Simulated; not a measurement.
# Os4Li2, r2SCAN: a self-consistent calculation at fixed positions

Program: an electronic-structure code (development build), plane waves with its own PAW datasets. The cell is a known structure type with other elements put in, then strained and with its atoms displaced. It was generated, and needn't be a real material.

## Input

Lengths are in Å, energies in eV and positions fractional. Keys for the starting density, mixing and convergence are left out.

```yaml
crystal:
  lattice:
    - [-0.050124, 3.330334, 3.412362]
    - [3.288778, 0.013285, 3.348953]
    - [3.352087, 3.330234, -0.050024]
  atoms:
    - { symbol: Os, position: [0.617467, 0.636741, 0.614296] }
    - { symbol: Os, position: [0.141935, 0.643671, 0.606384] }
    - { symbol: Os, position: [0.61674, 0.615064, 0.11789] }
    - { symbol: Os, position: [0.655205, 0.126865, 0.649554] }
    - { symbol: Li, position: [0.011942, 0.992068, 0.99832] }
    - { symbol: Li, position: [0.195531, 0.275257, 0.288629] }
kpoints:
  mp_grid: { grid: [5, 5, 5], shift: [0.5, 0.5, 0.5] }
magnetization:
  spin_polarized: false
scf:
  occupations: { method: cold, width: 0.0123 }
  lower_state_search: "off"
hamiltonian:
  pseudopotentials: { kind: paw }
  xc: r2scan
basis:
  ecutwfc: 500
```

## Result

- Free energy: -45993.5788 eV per cell, -7665.5965 eV per atom (its zero depends on the PAW datasets)
- Energy extrapolated to zero smearing: -45993.5788 eV per cell
- Valence electrons: 70
- k-points at the start of the run: 63
- Spin: not polarised

Electrons near each atom are the smooth valence density's integral over a sphere (radii in Å: Os 1.40, Li 1.40). The spheres may overlap, only waves up to 11 Å⁻¹ are summed, and the values aren't ionic charges.

| Atom | Electrons |
|---|---|
| Os 1 | 16.08 |
| Os 2 | 15.97 |
| Os 3 | 15.89 |
| Os 4 | 16.06 |
| Li 5 | 3.34 |
| Li 6 | 3.40 |

Long-wave Fourier components of the smooth valence density, as its integral over the cell times exp(-iG·r), in electrons:

| h k l | d, Å | Re | Im |
|---|---|---|---|
| 0 0 1 | 3.920 | -14.0 | 13.8 |
| 1 0 0 | 3.920 | -13.0 | 13.5 |
| 1 1 1 | 3.844 | -15.5 | -10.3 |
| 0 1 0 | 3.824 | -12.9 | 14.5 |
| 1 1 0 | 3.404 | 5.29 | -0.83 |
| 0 1 1 | 3.344 | 0.69 | 0.75 |
| 1 0 1 | 3.324 | -3.32 | 0.29 |
| 1 0 -1 | 2.427 | 3.20 | 1.94 |
| 2 1 1 | 2.383 | 2.23 | -0.95 |
| 0 1 -1 | 2.373 | 3.11 | -3.36 |
| 1 1 2 | 2.362 | 2.48 | -5.84 |
| 1 -1 0 | 2.353 | 3.06 | 2.47 |
| 1 2 1 | 2.346 | 3.31 | 2.20 |
| 2 1 0 | 2.066 | 7.47 | 9.78 |

This state isn't known to be the ground state.
